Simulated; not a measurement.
# P2Fe2H, a composed functional: a self-consistent calculation at fixed positions

Program: an electronic-structure code (development build), plane waves with its own PAW datasets. The cell is a known structure type with other elements put in, then strained and with its atoms displaced. It was generated, and needn't be a real material.

## Input

Lengths are in Å, energies in eV and positions fractional. Keys for the starting density, mixing and convergence are left out.

```yaml
crystal:
  lattice:
    - [-0.005053, 3.462554, 0.094381]
    - [3.357003, -0.005053, -0.089239]
    - [1.791546, 1.60652, -4.440948]
  atoms:
    - { symbol: P, position: [0.368467, 0.339613, 0.31516] }
    - { symbol: P, position: [0.619821, 0.630218, 0.737178] }
    - { symbol: Fe, position: [0.763483, 0.286011, 0.543578] }
    - { symbol: Fe, position: [0.246917, 0.728655, 0.50579] }
    - { symbol: H, position: [0.98953, 0.036714, 0.955576] }
kpoints:
  mp_grid: { grid: [3, 4, 3], shift: [0, 0, 0] }
magnetization:
  spin_polarized: false
scf:
  occupations: { method: fermi_dirac }
hamiltonian:
  pseudopotentials: { kind: paw }
  xc:
    exchange: pbe
    correlation: pbe
    exx: { coeff: 0.17, omega: 0.169 }
basis:
  ecutwfc: 420
```

## Result

The hybrid ran on the mesh above. Its free energy and density were then corrected to a 6×6×4 mesh, by adding the change that a PBE run showed between the two meshes.

- Free energy: -10479.8368 eV per cell, -2095.9674 eV per atom (its zero depends on the PAW datasets)
- Valence electrons: 43
- k-points at the start of the run: 19
- Spin: not polarised

Electrons near each atom are the smooth valence density's integral over a sphere (radii in Å: P 1.39, Fe 1.40, H 0.66). The spheres may overlap, only waves up to 11 Å⁻¹ are summed, and the values aren't ionic charges.

| Atom | Electrons |
|---|---|
| P 1 | 6.79 |
| P 2 | 7.10 |
| Fe 3 | 18.04 |
| Fe 4 | 18.07 |
| H 5 | 0.45 |

Long-wave Fourier components of the smooth valence density, as its integral over the cell times exp(-iG·r), in electrons:

| h k l | d, Å | Re | Im |
|---|---|---|---|
| 0 0 1 | 4.434 | -27.5 | 4.62 |
| 1 0 0 | 3.284 | -1.10 | -0.11 |
| 0 1 1 | 3.193 | 5.15 | -1.23 |
| 1 0 1 | 3.164 | -5.38 | 1.23 |
| 0 1 0 | 3.084 | -5.88 | -0.15 |
| 1 -1 0 | 2.409 | -17.5 | -0.24 |
| 1 1 1 | 2.407 | -15.9 | 4.41 |
| 1 0 -1 | 2.310 | 3.22 | 0.40 |
| 0 1 2 | 2.277 | -5.42 | 2.53 |
| 0 0 2 | 2.217 | 16.5 | -4.92 |
| 1 0 2 | 2.189 | 6.51 | -1.87 |
| 1 -1 -1 | 2.187 | 17.6 | 2.99 |
| 0 1 -1 | 2.162 | 2.59 | 0.24 |
| 1 1 0 | 2.115 | 17.5 | -1.48 |

This state isn't known to be the ground state.
